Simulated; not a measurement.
# Zr4Cu2O8, a composed functional: a self-consistent calculation at fixed positions

Program: an electronic-structure code (development build), plane waves with its own PAW datasets. The cell is a known structure type with other elements put in, then strained and with its atoms displaced. It was generated, and needn't be a real material.

## Input

Lengths are in Å, energies in eV and positions fractional. Keys for the starting density, mixing and convergence are left out.

```yaml
crystal:
  lattice:
    - [-0.103029, 4.27655, 4.313965]
    - [4.409441, -0.168654, 4.379591]
    - [4.32693, 4.259664, -0.086143]
  atoms:
    - { symbol: Zr, position: [0.633262, 0.590126, 0.65165] }
    - { symbol: Zr, position: [0.144319, 0.611598, 0.653933] }
    - { symbol: Zr, position: [0.662589, 0.613061, 0.126691] }
    - { symbol: Zr, position: [0.610545, 0.123697, 0.631961] }
    - { symbol: Cu, position: [0.967136, 0.042797, 0.99898] }
    - { symbol: Cu, position: [0.236554, 0.216726, 0.267367] }
    - { symbol: O, position: [0.366975, 0.354262, 0.377076] }
    - { symbol: O, position: [0.369887, 0.89296, 0.88659] }
    - { symbol: O, position: [0.34209, 0.394006, 0.876604] }
    - { symbol: O, position: [0.84253, 0.368361, 0.885868] }
    - { symbol: O, position: [0.921265, 0.368824, 0.325966] }
    - { symbol: O, position: [0.86488, 0.903282, 0.854563] }
    - { symbol: O, position: [0.343746, 0.881387, 0.390542] }
    - { symbol: O, position: [0.852938, 0.855068, 0.41614] }
kpoints:
  mp_grid: { grid: [4, 4, 4], shift: [0.5, 0.0, 0.0] }
magnetization:
  spin_polarized: false
scf:
  occupations: { method: fermi_dirac, width: 0.0319 }
  lower_state_search: "off"
hamiltonian:
  pseudopotentials: { kind: paw }
  xc: { exchange: { slater: 0.84, rpbe: 0.16 }, correlation: lyp }
basis:
  ecutwfc: 420
```

## Result

- Free energy: -33732.2814 eV per cell, -2409.4487 eV per atom (its zero depends on the PAW datasets)
- Energy extrapolated to zero smearing: -33732.2735 eV per cell
- Valence electrons: 134
- k-points at the start of the run: 32
- Spin: not polarised

Electrons near each atom are the smooth valence density's integral over a sphere (radii in Å: Zr 1.40, Cu 1.40, O 0.95). The spheres may overlap, only waves up to 11 Å⁻¹ are summed, and the values aren't ionic charges.

| Atom | Electrons |
|---|---|
| Zr 1 | 10.53 |
| Zr 2 | 10.70 |
| Zr 3 | 10.35 |
| Zr 4 | 10.41 |
| Cu 5 | 19.50 |
| Cu 6 | 20.48 |
| O 7 | 5.64 |
| O 8 | 5.64 |
| O 9 | 5.84 |
| O 10 | 5.87 |
| O 11 | 5.84 |
| O 12 | 5.74 |
| O 13 | 5.73 |
| O 14 | 5.67 |

Long-wave Fourier components of the smooth valence density, as its integral over the cell times exp(-iG·r), in electrons:

| h k l | d, Å | Re | Im |
|---|---|---|---|
| 0 1 0 | 5.188 | 6.22 | -12.2 |
| 1 0 0 | 5.084 | 7.33 | -2.10 |
| 0 0 1 | 5.059 | 5.16 | -1.63 |
| 1 1 1 | 4.927 | -0.61 | 5.60 |
| 0 1 1 | 4.417 | -4.47 | -6.19 |
| 1 1 0 | 4.388 | -1.52 | -5.61 |
| 1 0 1 | 4.348 | 0.60 | 3.45 |
| 1 -1 0 | 3.166 | 27.8 | 3.35 |
| 0 1 -1 | 3.144 | 27.8 | -0.41 |
| 1 0 -1 | 3.122 | 30.1 | 10.3 |
| 1 2 1 | 3.104 | 28.0 | -4.28 |
| 2 1 1 | 3.036 | 28.0 | 11.9 |
| 1 1 2 | 3.035 | 28.7 | 0.53 |
| 0 2 1 | 2.694 | 18.0 | 17.1 |

This state isn't known to be the ground state.
